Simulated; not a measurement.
# SrF5Cr, PBE with spin-orbit coupling: a self-consistent calculation at fixed positions

Program: an electronic-structure code (development build), plane waves with its own PAW datasets. The cell is a crystal's, with a point defect. It was generated, and needn't be a real material.

## Input

Lengths are in Å, energies in eV and positions fractional. Keys for the starting density, mixing and convergence are left out.

```yaml
crystal:
  lattice:
    - [3.695451, 2.107329, 2.41311]
    - [-3.619301, 2.076136, 2.322772]
    - [0.011062, -4.068285, 2.264617]
  atoms:
    - { symbol: Sr, position: [0.492005, 0.487073, 0.536927] }
    - { symbol: F, position: [0.253903, 0.890551, 0.286706] }
    - { symbol: F, position: [0.272925, 0.249414, 0.859769] }
    - { symbol: F, position: [0.751231, 0.09797, 0.781842] }
    - { symbol: F, position: [0.094362, 0.722823, 0.731428] }
    - { symbol: F, position: [0.715701, 0.783611, 0.112728] }
    - { symbol: Cr, position: [0.016525, 0.980613, 0.009932], spin: 3, spin_axis: [0.08503, 0.54218, 0.83595] }
kpoints:
  mp_grid: { grid: [4, 4, 4], shift: [0.5, 0.0, 0.0] }
magnetization:
  noncollinear: true
  spin_orbit: true
scf:
  occupations: { method: cold, width: 0.0289 }
hamiltonian:
  pseudopotentials: { kind: paw_fr }
  xc: pbe
basis:
  ecutwfc: 420
```

## Result

- Free energy: -10970.7273 eV per cell, -1567.2468 eV per atom (its zero depends on the PAW datasets)
- Energy extrapolated to zero smearing: -10970.7273 eV per cell
- Valence electrons: 59
- k-points at the start of the run: 64
- Spin: spinor wavefunctions
- Total spin moment of the cell: about (-0.6, 0.9, 2.8) μB

Electrons near each atom are the smooth valence density's integral over a sphere (radii in Å: Sr 1.40, F 0.96, Cr 1.40). The spheres may overlap, only waves up to 11 Å⁻¹ are summed, and the values aren't ionic charges. The spin moments are the program's own, under a smooth weight round each atom that overlaps its neighbours', so an atom can show some of a neighbour's spin and they needn't add up to the total.

| Atom | Electrons | Spin moment (x, y, z), μB |
|---|---|---|
| Sr 1 | 7.93 | 0.00, 0.00, 0.01 |
| F 2 | 6.77 | -0.06, 0.09, 0.30 |
| F 3 | 6.74 | -0.03, 0.05, 0.16 |
| F 4 | 6.77 | -0.05, 0.08, 0.26 |
| F 5 | 6.75 | -0.05, 0.08, 0.25 |
| F 6 | 6.75 | -0.05, 0.07, 0.24 |
| Cr 7 | 15.31 | -0.47, 0.73, 2.32 |

Long-wave Fourier components of the smooth valence density, as its integral over the cell times exp(-iG·r), in electrons:

| h k l | d, Å | Re | Im |
|---|---|---|---|
| 1 0 0 | 4.777 | 7.40 | -5.28 |
| 0 1 0 | 4.658 | 15.1 | 7.46 |
| 0 0 1 | 4.548 | 12.8 | 8.14 |
| 1 -1 0 | 3.656 | 15.6 | -4.91 |
| 1 0 -1 | 3.592 | 13.5 | -0.63 |
| 0 1 -1 | 3.567 | 6.39 | 3.46 |
| 1 1 0 | 3.086 | 12.0 | 6.87 |
| 1 0 1 | 3.060 | 12.0 | 5.94 |
| 0 1 1 | 3.011 | 23.8 | -3.09 |
| 1 -1 1 | 2.864 | 9.57 | -0.34 |
| 1 1 -1 | 2.853 | 10.8 | -0.53 |
| 1 -1 -1 | 2.836 | 14.7 | 3.51 |
| 2 0 0 | 2.389 | -5.47 | -5.97 |
| 1 1 1 | 2.332 | -14.3 | 2.73 |

This state isn't known to be the ground state.
